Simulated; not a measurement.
# O4Ho2Li2, r2SCAN: a self-consistent calculation at fixed positions

Program: an electronic-structure code (development build), plane waves with its own PAW datasets. The cell is a known structure type with other elements put in, at an estimated volume. It was generated, and needn't be a real material.

## Input

Lengths are in Å, energies in eV and positions fractional. Keys for the starting density, mixing and convergence are left out.

```yaml
crystal:
  lattice:
    - [0.0, 4.29414449, 0.0]
    - [4.29414449, 0.0, 0.0]
    - [2.14707274, 2.14707274, -4.84589692]
  atoms:
    - { symbol: O, position: [0.219, 0.219, 0.562], spin: 0.0 }
    - { symbol: O, position: [0.969, 0.469, 0.062], spin: 0.0 }
    - { symbol: O, position: [0.531, 0.031, 0.938], spin: 0.0 }
    - { symbol: O, position: [0.781, 0.781, 0.438], spin: 0.0 }
    - { symbol: Ho, position: [0.0, 0.0, 0.0], spin: 4.0 }
    - { symbol: Ho, position: [0.75, 0.25, 0.5], spin: -4.0 }
    - { symbol: Li, position: [0.5, 0.5, 0.0], spin: 0.0 }
    - { symbol: Li, position: [0.25, 0.75, 0.5], spin: 0.0 }
  symmetry: { detect: false, time_reversal: true }
kpoints:
  mp_grid: { grid: [5, 5, 4], shift: [0.0, 0.0, 0.5] }
magnetization:
  spin_polarized: true
scf:
  occupations: { method: fermi_dirac }
  lower_state_search: "off"
hamiltonian:
  pseudopotentials: { kind: paw }
  xc: r2scan
basis:
  ecutwfc: 500
```

## Result

- Free energy: -25362.1900 eV per cell, -3170.2737 eV per atom (its zero depends on the PAW datasets)
- Energy extrapolated to zero smearing: -25362.1900 eV per cell
- Valence electrons: 72
- k-points at the start of the run: 50
- Spin: collinear
- Total spin moment of the cell: about 0.0 μB

Electrons near each atom are the smooth valence density's integral over a sphere (radii in Å: O 0.95, Ho 1.40, Li 1.40). The spheres may overlap, only waves up to 11 Å⁻¹ are summed, and the values aren't ionic charges. The spin moments are the program's own, from other spheres that don't overlap.

| Atom | Electrons | Spin moment, μB |
|---|---|---|
| O 1 | 5.83 | 0.00 |
| O 2 | 5.83 | 0.00 |
| O 3 | 5.83 | 0.00 |
| O 4 | 5.83 | 0.00 |
| Ho 5 | 19.45 | 3.88 |
| Ho 6 | 19.45 | -3.88 |
| Li 7 | 2.97 | 0.00 |
| Li 8 | 2.97 | 0.00 |

Long-wave Fourier components of the smooth valence density, as its integral over the cell times exp(-iG·r), in electrons:

| h k l | d, Å | Re | Im |
|---|---|---|---|
| 0 1 1 | 3.926 | 15.7 | 15.7 |
| 1 0 1 | 3.926 | 15.7 | -15.7 |
| 0 1 0 | 3.926 | 15.7 | -15.7 |
| 1 0 0 | 3.926 | 15.7 | 15.7 |
| 0 1 2 | 2.582 | 5.79 | -5.79 |
| 1 0 2 | 2.582 | 5.79 | 5.79 |
| 0 1 -1 | 2.582 | 5.79 | 5.79 |
| 1 0 -1 | 2.582 | 5.79 | -5.79 |
| 1 1 2 | 2.573 | 12.3 | 0.00 |
| 1 -1 1 | 2.573 | 12.3 | 0.00 |
| 1 -1 -1 | 2.573 | 12.3 | 0.00 |
| 1 1 0 | 2.573 | 12.3 | 0.00 |
| 0 0 2 | 2.423 | 37.3 | 0.00 |
| 0 2 1 | 2.147 | 36.9 | 0.00 |

This state isn't known to be the ground state. An open f shell has many self-consistent states, and a run often ends in a higher one.
